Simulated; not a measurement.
# AgHg2Ti, PBE: a self-consistent calculation at fixed positions

Program: an electronic-structure code (development build), plane waves with its own PAW datasets. The cell is strained, with displaced atoms. It was generated, and needn't be a real material.

## Input

Lengths are in Å, energies in eV and positions fractional. Keys for the starting density, mixing and convergence are left out.

```yaml
crystal:
  lattice:
    - [4.287405, 0.016109, 0.02811]
    - [0.016109, 4.298084, 0.069027]
    - [0.0275, 0.06753, 4.178409]
  atoms:
    - { symbol: Ag, position: [0.969728, 0.981439, 0.991397] }
    - { symbol: Hg, position: [0.988308, 0.51029, 0.485485] }
    - { symbol: Hg, position: [0.528146, 0.026933, 0.511092] }
    - { symbol: Ti, position: [0.501926, 0.517351, 0.01417] }
kpoints:
  mp_grid: { grid: [4, 4, 4], shift: [0.0, 0.0, 0.0] }
magnetization:
  spin_polarized: false
scf:
  occupations: { method: fermi_dirac }
  lower_state_search: "off"
hamiltonian:
  pseudopotentials: { kind: paw }
  xc: pbe
basis:
  ecutwfc: 420
```

## Result

- Free energy: -37716.5372 eV per cell, -9429.1343 eV per atom (its zero depends on the PAW datasets)
- Energy extrapolated to zero smearing: -37716.4469 eV per cell
- Valence electrons: 71
- k-points at the start of the run: 36
- Spin: not polarised

Electrons near each atom are the smooth valence density's integral over a sphere (radii in Å: Ag 1.40, Hg 1.40, Ti 1.40). The spheres may overlap, only waves up to 11 Å⁻¹ are summed, and the values aren't ionic charges.

| Atom | Electrons |
|---|---|
| Ag 1 | 18.13 |
| Hg 2 | 18.71 |
| Hg 3 | 18.71 |
| Ti 4 | 10.63 |

Long-wave Fourier components of the smooth valence density, as its integral over the cell times exp(-iG·r), in electrons:

| h k l | d, Å | Re | Im |
|---|---|---|---|
| 0 1 0 | 4.296 | 6.03 | 1.17 |
| 1 0 0 | 4.287 | 6.19 | 6.92 |
| 0 0 1 | 4.176 | -6.70 | -0.32 |
| 1 1 0 | 3.046 | -5.13 | 7.16 |
| 0 1 1 | 3.044 | 5.77 | 6.96 |
| 1 -1 0 | 3.024 | -5.14 | -0.01 |
| 1 0 1 | 3.011 | 4.87 | -1.28 |
| 1 0 -1 | 2.972 | 5.23 | 0.08 |
| 0 1 -1 | 2.948 | 5.25 | 0.24 |
| 1 1 1 | 2.499 | 36.0 | -0.64 |
| 1 -1 -1 | 2.465 | 37.1 | 2.45 |
| 1 -1 1 | 2.434 | 36.3 | 2.91 |
| 1 1 -1 | 2.424 | 35.8 | -1.14 |
| 0 2 0 | 2.148 | 30.8 | -3.00 |

This state isn't known to be the ground state.
